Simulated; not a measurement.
# Dy4InGe4Ni2, PBE: a self-consistent calculation at fixed positions

Program: an electronic-structure code (development build), plane waves with its own PAW datasets. The cell is disordered. It was generated, and needn't be a real material.

## Input

Lengths are in Å, energies in eV and positions fractional. Keys for the starting density, mixing and convergence are left out.

```yaml
crystal:
  lattice:
    - [6.879418, 0.202017, -0.350101]
    - [-0.02435, 6.430351, 0.182223]
    - [0.302998, 0.265519, 5.181372]
  atoms:
    - { symbol: Dy, position: [0.980521, 0.085072, 0.883193] }
    - { symbol: Dy, position: [0.569734, 0.659645, 0.096278] }
    - { symbol: Dy, position: [0.04124, 0.568731, 0.974234] }
    - { symbol: Dy, position: [0.723148, 0.039086, 0.396657] }
    - { symbol: In, position: [0.671183, 0.591973, 0.601664] }
    - { symbol: Ge, position: [0.167496, 0.004889, 0.3507] }
    - { symbol: Ge, position: [0.308234, 0.857867, 0.760736] }
    - { symbol: Ge, position: [0.240294, 0.641758, 0.428925] }
    - { symbol: Ge, position: [0.380483, 0.276263, 0.434987] }
    - { symbol: Ni, position: [0.434119, 0.114278, 0.021275] }
    - { symbol: Ni, position: [0.975418, 0.40855, 0.487213] }
kpoints:
  mp_grid: { grid: [3, 3, 4], shift: [0.5, 0.0, 0.0] }
magnetization:
  spin_polarized: false
scf:
  occupations: { method: fermi_dirac }
  lower_state_search: "off"
hamiltonian:
  pseudopotentials: { kind: paw }
  xc: pbe
basis:
  ecutwfc: 420
```

## Result

- Free energy: -76863.3934 eV per cell, -6987.5812 eV per atom (its zero depends on the PAW datasets)
- Energy extrapolated to zero smearing: -76861.9201 eV per cell
- Valence electrons: 185
- k-points at the start of the run: 19
- Spin: not polarised

Electrons near each atom are the smooth valence density's integral over a sphere (radii in Å: Dy 1.40, In 1.40, Ge 1.40, Ni 1.38). The spheres may overlap, only waves up to 11 Å⁻¹ are summed, and the values aren't ionic charges.

| Atom | Electrons |
|---|---|
| Dy 1 | 18.08 |
| Dy 2 | 18.13 |
| Dy 3 | 18.00 |
| Dy 4 | 18.03 |
| In 5 | 11.74 |
| Ge 6 | 13.25 |
| Ge 7 | 13.33 |
| Ge 8 | 13.35 |
| Ge 9 | 13.05 |
| Ni 10 | 17.53 |
| Ni 11 | 17.64 |

Long-wave Fourier components of the smooth valence density, as its integral over the cell times exp(-iG·r), in electrons:

| h k l | d, Å | Re | Im |
|---|---|---|---|
| 1 0 0 | 6.889 | 4.82 | -15.9 |
| 0 1 0 | 6.411 | 6.45 | 1.88 |
| 0 0 1 | 5.181 | -7.67 | -10.6 |
| 1 1 0 | 4.749 | -8.60 | -15.0 |
| 1 -1 0 | 4.639 | -13.8 | 3.57 |
| 0 1 1 | 4.194 | 4.78 | 10.2 |
| 1 0 1 | 4.155 | -4.55 | 12.2 |
| 1 0 -1 | 4.126 | -7.02 | -16.5 |
| 0 1 -1 | 3.882 | 15.7 | 12.2 |
| 1 1 1 | 3.617 | 9.06 | 1.07 |
| 1 -1 -1 | 3.550 | 2.11 | -4.62 |
| 2 0 0 | 3.445 | 17.6 | -3.76 |
| 1 1 -1 | 3.395 | -22.5 | -14.0 |
| 1 -1 1 | 3.370 | 9.78 | -16.0 |

This state isn't known to be the ground state.
